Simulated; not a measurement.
# Pb3I, a composed functional: a self-consistent calculation at fixed positions

Program: an electronic-structure code (development build), plane waves with its own PAW datasets. The cell is a known structure type with other elements put in, at an estimated volume. It was generated, and needn't be a real material.

## Input

Lengths are in Å, energies in eV and positions fractional. Keys for the starting density, mixing and convergence are left out.

```yaml
crystal:
  lattice:
    - [5.095065, 0.0, 0.0]
    - [0.0, 5.095065, 0.0]
    - [0.0, 0.0, 5.095065]
  atoms:
    - { symbol: Pb, position: [0.0, 0.5, 0.5] }
    - { symbol: Pb, position: [0.5, 0.0, 0.5] }
    - { symbol: Pb, position: [0.5, 0.5, 0.0] }
    - { symbol: I, position: [0.0, 0.0, 0.0] }
kpoints:
  mp_grid: { grid: [4, 4, 4], shift: [0.5, 0.5, 0.5] }
magnetization:
  spin_polarized: false
scf:
  occupations: { method: fermi_dirac }
  lower_state_search: "off"
hamiltonian:
  pseudopotentials: { kind: paw }
  xc: { exchange: r2scan, correlation: pbe }
basis:
  ecutwfc: 500
```

## Result

- Free energy: -43284.0070 eV per cell, -10821.0018 eV per atom (its zero depends on the PAW datasets)
- Energy extrapolated to zero smearing: -43283.9200 eV per cell
- Valence electrons: 59
- k-points at the start of the run: 4
- Spin: not polarised

Electrons near each atom are the smooth valence density's integral over a sphere (radii in Å: Pb 1.40, I 1.40). The spheres may overlap, only waves up to 11 Å⁻¹ are summed, and the values aren't ionic charges.

| Atom | Electrons |
|---|---|
| Pb 1 | 11.88 |
| Pb 2 | 11.88 |
| Pb 3 | 11.88 |
| I 4 | 15.06 |

Long-wave Fourier components of the smooth valence density, as its integral over the cell times exp(-iG·r), in electrons:

| h k l | d, Å | Re | Im |
|---|---|---|---|
| 0 0 1 | 5.095 | 2.91 | 0.00 |
| 0 1 0 | 5.095 | 2.91 | 0.00 |
| 1 0 0 | 5.095 | 2.91 | 0.00 |
| 0 1 1 | 3.603 | 2.91 | 0.00 |
| 0 1 -1 | 3.603 | 2.91 | 0.00 |
| 1 0 1 | 3.603 | 2.91 | 0.00 |
| 1 0 -1 | 3.603 | 2.91 | 0.00 |
| 1 1 0 | 3.603 | 2.91 | 0.00 |
| 1 -1 0 | 3.603 | 2.91 | 0.00 |
| 1 1 1 | 2.942 | 31.8 | 0.00 |
| 1 1 -1 | 2.942 | 31.8 | 0.00 |
| 1 -1 1 | 2.942 | 31.8 | 0.00 |
| 1 -1 -1 | 2.942 | 31.8 | 0.00 |
| 0 0 2 | 2.547 | 27.1 | 0.00 |

This state isn't known to be the ground state.
